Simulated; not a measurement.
# GdGa2, PBE: a self-consistent calculation at fixed positions

Program: an electronic-structure code (development build), plane waves with its own PAW datasets. The cell is strained, with displaced atoms. It was generated, and needn't be a real material.

## Input

Lengths are in Å, energies in eV and positions fractional. Keys for the starting density, mixing and convergence are left out.

```yaml
crystal:
  lattice:
    - [4.273563, 0.008482, 0.001386]
    - [-2.129436, 3.693869, -0.006436]
    - [0.001358, -0.006496, 4.160959]
  atoms:
    - { symbol: Gd, position: [0.975655, 0.945628, 0.992788] }
    - { symbol: Ga, position: [0.335223, 0.662549, 0.491401] }
    - { symbol: Ga, position: [0.649857, 0.347573, 0.510246] }
kpoints:
  mp_grid: { grid: [5, 5, 4], shift: [0.5, 0.0, 0.0] }
magnetization:
  spin_polarized: false
scf:
  occupations: { method: fermi_dirac }
  lower_state_search: "off"
hamiltonian:
  pseudopotentials: { kind: paw }
  xc: pbe
basis:
  ecutwfc: 420
```

## Result

- Free energy: -16892.9203 eV per cell, -5630.9734 eV per atom (its zero depends on the PAW datasets)
- Energy extrapolated to zero smearing: -16892.4805 eV per cell
- Valence electrons: 44
- k-points at the start of the run: 51
- Spin: not polarised

Electrons near each atom are the smooth valence density's integral over a sphere (radii in Å: Gd 1.40, Ga 1.40). The spheres may overlap, only waves up to 11 Å⁻¹ are summed, and the values aren't ionic charges.

| Atom | Electrons |
|---|---|
| Gd 1 | 15.81 |
| Ga 2 | 12.28 |
| Ga 3 | 12.29 |

Long-wave Fourier components of the smooth valence density, as its integral over the cell times exp(-iG·r), in electrons:

| h k l | d, Å | Re | Im |
|---|---|---|---|
| 0 0 1 | 4.161 | -7.91 | 0.71 |
| 1 0 0 | 3.707 | 1.01 | 1.36 |
| 0 1 0 | 3.698 | 0.44 | 4.49 |
| 1 -1 0 | 3.694 | 4.06 | -2.95 |
| 1 0 -1 | 2.769 | 20.1 | 1.59 |
| 0 1 -1 | 2.768 | 18.0 | 2.61 |
| 1 0 1 | 2.766 | 18.2 | 2.28 |
| 1 -1 1 | 2.765 | 17.4 | -0.81 |
| 0 1 1 | 2.760 | 19.4 | 3.28 |
| 1 -1 -1 | 2.760 | 15.4 | -1.76 |
| 1 1 0 | 2.139 | 21.0 | 3.70 |
| 2 -1 0 | 2.137 | 21.5 | 1.52 |
| 1 -2 0 | 2.132 | 20.4 | -2.13 |
| 0 0 2 | 2.080 | 21.1 | 0.49 |

This state isn't known to be the ground state.
